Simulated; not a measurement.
# MnWO6Sr2, PBE +U: a self-consistent calculation at fixed positions

Program: an electronic-structure code (development build), plane waves with its own PAW datasets. The cell is a known structure type with other elements put in, at an estimated volume. It was generated, and needn't be a real material.

## Input

Lengths are in Å, energies in eV and positions fractional. Keys for the starting density, mixing and convergence are left out.

```yaml
crystal:
  lattice:
    - [0.0, 3.953245, 3.953245]
    - [3.953245, 0.0, 3.953245]
    - [3.953245, 3.953245, 0.0]
  atoms:
    - { symbol: Mn, position: [0.5, 0.5, 0.5], spin: 4.5 }
    - { symbol: W, position: [0.0, 0.0, 0.0], spin: 1.0 }
    - { symbol: O, position: [0.725, 0.275, 0.275] }
    - { symbol: O, position: [0.275, 0.725, 0.275] }
    - { symbol: O, position: [0.275, 0.725, 0.725] }
    - { symbol: O, position: [0.725, 0.275, 0.725] }
    - { symbol: O, position: [0.275, 0.275, 0.725] }
    - { symbol: O, position: [0.725, 0.725, 0.275] }
    - { symbol: Sr, position: [0.25, 0.25, 0.25] }
    - { symbol: Sr, position: [0.75, 0.75, 0.75] }
kpoints:
  mp_grid: { grid: [4, 4, 4], shift: [0.0, 0.0, 0.0] }
magnetization:
  spin_polarized: true
scf:
  occupations: { method: fermi_dirac, width: 0.0262 }
hamiltonian:
  pseudopotentials: { kind: paw }
  xc: pbe
  hubbard:
    sites: [{ species: Mn, l: d, u_eff: 5.92 }]
    projectors: all-electron-ortho-atomic
basis:
  ecutwfc: 420
```

## Result

- Free energy: -24778.0213 eV per cell, -2477.8021 eV per atom (its zero depends on the PAW datasets)
- Energy extrapolated to zero smearing: -24778.0189 eV per cell
- Valence electrons: 85
- k-points at the start of the run: 36 (the crystal's symmetry wasn't imposed)
- Spin: collinear
- Total spin moment of the cell: about 1.0 μB

Electrons near each atom are the smooth valence density's integral over a sphere (radii in Å: Mn 1.40, W 1.40, O 0.95, Sr 1.40). The spheres may overlap, only waves up to 11 Å⁻¹ are summed, and the values aren't ionic charges. The spin moments are the program's own, from other spheres that don't overlap.

| Atom | Electrons | Spin moment, μB |
|---|---|---|
| Mn 1 | 17.40 | 2.28 |
| W 2 | 12.23 | -0.95 |
| O 3 | 5.74 | -0.01 |
| O 4 | 5.74 | -0.01 |
| O 5 | 5.74 | -0.01 |
| O 6 | 5.74 | -0.01 |
| O 7 | 5.74 | -0.01 |
| O 8 | 5.74 | -0.01 |
| Sr 9 | 8.04 | 0.00 |
| Sr 10 | 8.04 | 0.00 |

Eigenvalues of the Hubbard occupation matrices (spin up; spin down):

- Mn 1 3d: 0.43 0.43 0.99 0.99 0.99; 0.20 0.20 0.20 0.32 0.32

Long-wave Fourier components of the smooth valence density, as the integral over the cell of the density times exp(-iG·r), in electrons:

| h k l | d, Å | Re | Im |
|---|---|---|---|
| 0 0 1 | 4.565 | -7.23 | 0.00 |
| 0 1 0 | 4.565 | -7.23 | 0.00 |
| 1 0 0 | 4.565 | -7.23 | 0.00 |
| 1 1 1 | 4.565 | -7.23 | 0.00 |
| 0 1 1 | 3.953 | 19.5 | 0.00 |
| 1 0 1 | 3.953 | 19.5 | 0.00 |
| 1 1 0 | 3.953 | 19.5 | 0.00 |
| 0 1 -1 | 2.795 | 17.0 | 0.00 |
| 1 0 -1 | 2.795 | 17.0 | 0.00 |
| 1 1 2 | 2.795 | 17.0 | 0.00 |
| 1 2 1 | 2.795 | 17.0 | 0.00 |
| 1 -1 0 | 2.795 | 17.0 | 0.00 |
| 2 1 1 | 2.795 | 17.0 | 0.00 |
| 0 1 2 | 2.384 | -2.24 | 0.00 |

This state isn't known to be the ground state.
